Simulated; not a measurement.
# Ge2ThRu2, a composed functional: a self-consistent calculation at fixed positions

Program: an electronic-structure code (development build), plane waves with its own PAW datasets. The cell is strained, with displaced atoms. It was generated, and needn't be a real material.

## Input

Lengths are in Å, energies in eV and positions fractional. Keys for the starting density, mixing and convergence are left out.

```yaml
crystal:
  lattice:
    - [-0.00535, 4.266495, -0.031384]
    - [4.348786, -0.00535, 0.044401]
    - [2.119955, 2.16716, -5.08852]
  atoms:
    - { symbol: Ge, position: [0.386005, 0.404782, 0.224766] }
    - { symbol: Ge, position: [0.621381, 0.633483, 0.734046] }
    - { symbol: Th, position: [0.006401, 0.986576, 0.005988] }
    - { symbol: Ru, position: [0.765359, 0.235292, 0.503805] }
    - { symbol: Ru, position: [0.273584, 0.749095, 0.490365] }
kpoints:
  mp_grid: { grid: [3, 3, 2], shift: [0, 0, 0] }
magnetization:
  spin_polarized: false
scf:
  occupations: { method: fermi_dirac, width: 0.013 }
hamiltonian:
  pseudopotentials: { kind: paw }
  xc: { preset: r2scan0, exx: 0.328 }
basis:
  ecutwfc: 500
```

## Result

The hybrid ran on the mesh above. Its free energy and density were then corrected to a 5×5×4 mesh, by adding the change that an r2SCAN run showed between the two meshes.

- Free energy: -33624.5991 eV per cell, -6724.9198 eV per atom (its zero depends on the PAW datasets)
- Valence electrons: 72
- k-points at the start of the run: 10
- Spin: not polarised

Electrons near each atom are the smooth valence density's integral over a sphere (radii in Å: Ge 1.40, Th 1.40, Ru 1.40). The spheres may overlap, only waves up to 11 Å⁻¹ are summed, and the values aren't ionic charges.

| Atom | Electrons |
|---|---|
| Ge 1 | 13.33 |
| Ge 2 | 13.47 |
| Th 3 | 8.34 |
| Ru 4 | 15.29 |
| Ru 5 | 15.30 |

Long-wave Fourier components of the smooth valence density, as the integral over the cell of the density times exp(-iG·r), in electrons:

| h k l | d, Å | Re | Im |
|---|---|---|---|
| 0 0 1 | 5.094 | -18.4 | -0.69 |
| 0 1 0 | 4.029 | -9.61 | 2.57 |
| 0 1 1 | 3.970 | -9.19 | 0.15 |
| 1 0 1 | 3.955 | -9.83 | -2.04 |
| 1 0 0 | 3.915 | -11.1 | 0.22 |
| 1 -1 0 | 3.049 | 3.79 | 4.83 |
| 1 1 1 | 3.042 | 3.58 | 0.85 |
| 0 1 -1 | 2.703 | 12.6 | -2.53 |
| 1 0 2 | 2.676 | 16.0 | 2.51 |
| 0 1 2 | 2.650 | 14.7 | 1.74 |
| 1 -1 1 | 2.645 | 20.3 | -2.86 |
| 1 0 -1 | 2.638 | 15.4 | -1.95 |
| 1 1 0 | 2.616 | 21.3 | -1.40 |
| 1 1 2 | 2.607 | 18.3 | -0.81 |

This state isn't known to be the ground state.
